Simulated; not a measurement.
# Ba2LaNbO6, a composed functional: a self-consistent calculation at fixed positions

Program: an electronic-structure code (development build), plane waves with its own PAW datasets. The cell is strained, with displaced atoms. It was generated, and needn't be a real material.

## Input

Lengths are in Å, energies in eV and positions fractional. Keys for the starting density, mixing and convergence are left out.

```yaml
crystal:
  lattice:
    - [1.623064, 2.981862, 4.866571]
    - [1.767086, -3.044123, 4.853785]
    - [3.416227, -0.093393, -4.869384]
  atoms:
    - { symbol: Ba, position: [0.256789, 0.230963, 0.758962] }
    - { symbol: Ba, position: [0.742481, 0.752025, 0.232203] }
    - { symbol: La, position: [0.993371, 0.981679, 0.004644] }
    - { symbol: Nb, position: [0.503829, 0.505151, 0.509583] }
    - { symbol: O, position: [0.289837, 0.287739, 0.388805] }
    - { symbol: O, position: [0.70935, 0.730745, 0.65498] }
    - { symbol: O, position: [0.287538, 0.74899, 0.720085] }
    - { symbol: O, position: [0.249984, 0.719772, 0.2563] }
    - { symbol: O, position: [0.721361, 0.252483, 0.267481] }
    - { symbol: O, position: [0.735584, 0.274861, 0.71583] }
kpoints:
  mp_grid: { grid: [4, 4, 4], shift: [0.5, 0.0, 0.0] }
magnetization:
  spin_polarized: false
scf:
  occupations: { method: fermi_dirac }
  lower_state_search: "off"
hamiltonian:
  pseudopotentials: { kind: paw }
  xc: { exchange: { rpw86: 0.18, slater: 0.82 }, correlation: pbe }
basis:
  ecutwfc: 420
```

## Result

- Free energy: -25358.2580 eV per cell, -2535.8258 eV per atom (its zero depends on the PAW datasets)
- Energy extrapolated to zero smearing: -25358.2580 eV per cell
- Valence electrons: 80
- k-points at the start of the run: 32
- Spin: not polarised

Electrons near each atom are the smooth valence density's integral over a sphere (radii in Å: Ba 1.40, La 1.40, Nb 1.40, O 0.95). The spheres may overlap, only waves up to 11 Å⁻¹ are summed, and the values aren't ionic charges.

| Atom | Electrons |
|---|---|
| Ba 1 | 7.39 |
| Ba 2 | 7.35 |
| La 3 | 8.53 |
| Nb 4 | 13.13 |
| O 5 | 5.70 |
| O 6 | 5.76 |
| O 7 | 5.73 |
| O 8 | 5.75 |
| O 9 | 5.68 |
| O 10 | 5.75 |

Long-wave Fourier components of the smooth valence density, as its integral over the cell times exp(-iG·r), in electrons:

| h k l | d, Å | Re | Im |
|---|---|---|---|
| 0 1 0 | 4.973 | -5.61 | 1.20 |
| 1 1 -1 | 4.863 | -7.11 | 1.87 |
| 0 0 1 | 4.825 | -11.7 | 1.21 |
| 1 0 0 | 4.801 | -8.50 | 0.52 |
| 1 0 -1 | 4.299 | 14.2 | 2.64 |
| 1 1 0 | 4.177 | 15.3 | 0.72 |
| 0 1 -1 | 4.166 | 13.6 | 1.84 |
| 0 1 1 | 3.027 | 12.3 | 2.02 |
| 1 -1 0 | 3.010 | 8.91 | -0.09 |
| 1 2 -1 | 2.997 | 8.57 | 0.79 |
| 1 1 -2 | 2.973 | 5.37 | 4.15 |
| 2 1 -1 | 2.965 | 9.40 | 1.15 |
| 1 0 1 | 2.904 | 12.0 | -0.72 |
| 1 -1 -1 | 2.610 | -5.35 | -1.68 |

This state isn't known to be the ground state.
